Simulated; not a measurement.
# Sb2Te3, PBE: a self-consistent calculation at fixed positions

Program: an electronic-structure code (development build), plane waves with its own PAW datasets. The cell is disordered. It was generated, and needn't be a real material.

## Input

Lengths are in Å, energies in eV and positions fractional. Keys for the starting density, mixing and convergence are left out.

```yaml
crystal:
  lattice:
    - [5.930731, 0.001335, 0.166213]
    - [0.565373, 6.03187, 0.330977]
    - [1.133242, 0.061574, 5.091123]
  atoms:
    - { symbol: Sb, position: [0.370327, 0.733653, 0.578495] }
    - { symbol: Sb, position: [0.163972, 0.25035, 0.662287] }
    - { symbol: Te, position: [0.793309, 0.504745, 0.131429] }
    - { symbol: Te, position: [0.986077, 0.971542, 0.253169] }
    - { symbol: Te, position: [0.636652, 0.060054, 0.858295] }
kpoints:
  mp_grid: { grid: [3, 3, 4], shift: [0.5, 0.0, 0.5] }
magnetization:
  spin_polarized: false
scf:
  occupations: { method: fermi_dirac }
  lower_state_search: "off"
hamiltonian:
  pseudopotentials: { kind: paw }
  xc: pbe
basis:
  ecutwfc: 420
```

## Result

- Free energy: -33907.0876 eV per cell, -6781.4175 eV per atom (its zero depends on the PAW datasets)
- Energy extrapolated to zero smearing: -33907.0109 eV per cell
- Valence electrons: 78
- k-points at the start of the run: 18
- Spin: not polarised

Electrons near each atom are the smooth valence density's integral over a sphere (radii in Å: Sb 1.40, Te 1.40). The spheres may overlap, only waves up to 11 Å⁻¹ are summed, and the values aren't ionic charges.

| Atom | Electrons |
|---|---|
| Sb 1 | 12.83 |
| Sb 2 | 12.84 |
| Te 3 | 13.90 |
| Te 4 | 13.88 |
| Te 5 | 13.90 |

Long-wave Fourier components of the smooth valence density, as the integral over the cell of the density times exp(-iG·r), in electrons:

| h k l | d, Å | Re | Im |
|---|---|---|---|
| 0 1 0 | 6.027 | 11.1 | -2.26 |
| 1 0 0 | 5.736 | 6.04 | 4.46 |
| 0 0 1 | 5.047 | -0.28 | 3.59 |
| 1 0 1 | 4.336 | 15.3 | 6.58 |
| 1 1 0 | 4.324 | 3.32 | -9.55 |
| 1 -1 0 | 4.005 | 0.62 | 6.75 |
| 0 1 1 | 3.998 | 9.34 | -1.31 |
| 0 1 -1 | 3.753 | -9.62 | -10.8 |
| 1 1 1 | 3.726 | -12.8 | -7.05 |
| 1 0 -1 | 3.408 | -11.9 | 38.7 |
| 1 -1 1 | 3.345 | -25.8 | -24.0 |
| 0 2 0 | 3.014 | 7.55 | -5.49 |
| 1 1 -1 | 2.969 | -1.61 | 18.8 |
| 1 -1 -1 | 2.964 | 12.0 | -1.32 |

This state isn't known to be the ground state.
